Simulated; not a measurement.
# GeTe, r2SCAN: a self-consistent calculation at fixed positions

Program: an electronic-structure code (development build), plane waves with its own PAW datasets. The cell is a known structure type with other elements put in, then strained and with its atoms displaced. It was generated, and needn't be a real material.

## Input

Lengths are in Å, energies in eV and positions fractional. Keys for the starting density, mixing and convergence are left out.

```yaml
crystal:
  lattice:
    - [3.430881, 0.025546, 0.073271]
    - [0.025546, 3.410813, -0.057869]
    - [0.073271, -0.057869, 3.362443]
  atoms:
    - { symbol: Ge, position: [0.000895, 0.012176, 0.983362] }
    - { symbol: Te, position: [0.48902, 0.504112, 0.522552] }
kpoints:
  mp_grid: { grid: [5, 5, 5], shift: [0.0, 0.5, 0.0] }
magnetization:
  spin_polarized: false
scf:
  occupations: { method: fermi_dirac }
  lower_state_search: "off"
hamiltonian:
  pseudopotentials: { kind: paw }
  xc: r2scan
basis:
  ecutwfc: 500
```

## Result

- Free energy: -11296.3527 eV per cell, -5648.1764 eV per atom (its zero depends on the PAW datasets)
- Energy extrapolated to zero smearing: -11296.3336 eV per cell
- Valence electrons: 30
- k-points at the start of the run: 63
- Spin: not polarised

Electrons near each atom are the smooth valence density's integral over a sphere (radii in Å: Ge 1.40, Te 1.40). The spheres may overlap, only waves up to 11 Å⁻¹ are summed, and the values aren't ionic charges.

| Atom | Electrons |
|---|---|
| Ge 1 | 12.85 |
| Te 2 | 14.18 |

Long-wave Fourier components of the smooth valence density, as the integral over the cell of the density times exp(-iG·r), in electrons:

| h k l | d, Å | Re | Im |
|---|---|---|---|
| 1 0 0 | 3.428 | -0.06 | -0.78 |
| 0 1 0 | 3.409 | -0.08 | -0.52 |
| 0 0 1 | 3.359 | 0.01 | 2.52 |
| 1 0 1 | 2.453 | 16.1 | 0.28 |
| 1 1 0 | 2.437 | 16.0 | -0.36 |
| 0 1 -1 | 2.435 | 15.9 | -0.64 |
| 1 -1 0 | 2.398 | 15.8 | 1.30 |
| 0 1 1 | 2.352 | 15.5 | -0.99 |
| 1 0 -1 | 2.349 | 15.3 | 0.63 |
| 1 -1 1 | 2.004 | 1.21 | 1.54 |
| 1 1 1 | 1.978 | 1.36 | 0.74 |
| 1 1 -1 | 1.967 | 1.34 | -2.38 |
| 1 -1 -1 | 1.903 | 1.55 | -1.53 |
| 2 0 0 | 1.714 | 11.0 | 0.58 |

This state isn't known to be the ground state.
